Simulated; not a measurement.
# KO, a composed functional: a self-consistent calculation at fixed positions

Program: an electronic-structure code (development build), plane waves with its own PAW datasets. The system is an isolated atom, molecule or cluster in a periodic box.

## Input

Lengths are in Å, energies in eV and positions fractional. Keys for the starting density, mixing and convergence are left out.

```yaml
crystal:
  lattice:
    - [12.865742, 0.0, 0.0]
    - [0.0, 12.008951, 0.0]
    - [0.0, 0.0, 11.71439]
  atoms:
    - { symbol: K, position: [0.040177, 0.117122, 0.796748] }
    - { symbol: O, position: [0.884191, 0.118934, 0.952669] }
kpoints:
  mp_grid: { grid: [1, 1, 1], shift: [0.0, 0.0, 0.0] }
magnetization:
  spin_polarized: false
scf:
  occupations: { method: methfessel_paxton, width: 0.0874 }
  lower_state_search: "off"
hamiltonian:
  pseudopotentials: { kind: paw }
  xc: { exchange: r2scan, correlation: pbe }
basis:
  ecutwfc: 500
```

## Result

- Free energy: -2106.4020 eV per cell, -1053.2010 eV per atom (its zero depends on the PAW datasets)
- Energy extrapolated to zero smearing: -2106.3942 eV per cell
- Valence electrons: 15
- k-points at the start of the run: 1
- Spin: not polarised

Electrons near each atom are the smooth valence density's integral over a sphere (radii in Å: K 1.40, O 0.95). The spheres may overlap, only waves up to 11 Å⁻¹ are summed, and the values aren't ionic charges.

| Atom | Electrons |
|---|---|
| K 1 | 7.80 |
| O 2 | 5.33 |

Long-wave Fourier components of the smooth valence density, as its integral over the cell times exp(-iG·r), in electrons:

| h k l | d, Å | Re | Im |
|---|---|---|---|
| 1 0 0 | 12.866 | 12.7 | 2.44 |
| 0 1 0 | 12.009 | 10.7 | -9.82 |
| 0 0 1 | 11.714 | 8.62 | 9.51 |
| 1 1 0 | 8.779 | 10.7 | -6.58 |
| 1 -1 0 | 8.779 | 7.45 | 10.0 |
| 1 0 1 | 8.662 | 7.35 | 12.1 |
| 1 0 -1 | 8.662 | 6.20 | -5.01 |
| 0 1 1 | 8.386 | 12.4 | 1.16 |
| 0 1 -1 | 8.386 | -0.06 | -12.5 |
| 1 1 1 | 7.025 | 13.2 | 3.84 |
| 1 1 -1 | 7.025 | 1.17 | -7.71 |
| 1 -1 1 | 7.025 | -2.66 | 13.5 |
| 1 -1 -1 | 7.025 | 7.66 | 0.46 |
| 2 0 0 | 6.433 | 7.15 | 2.57 |

This state isn't known to be the ground state.
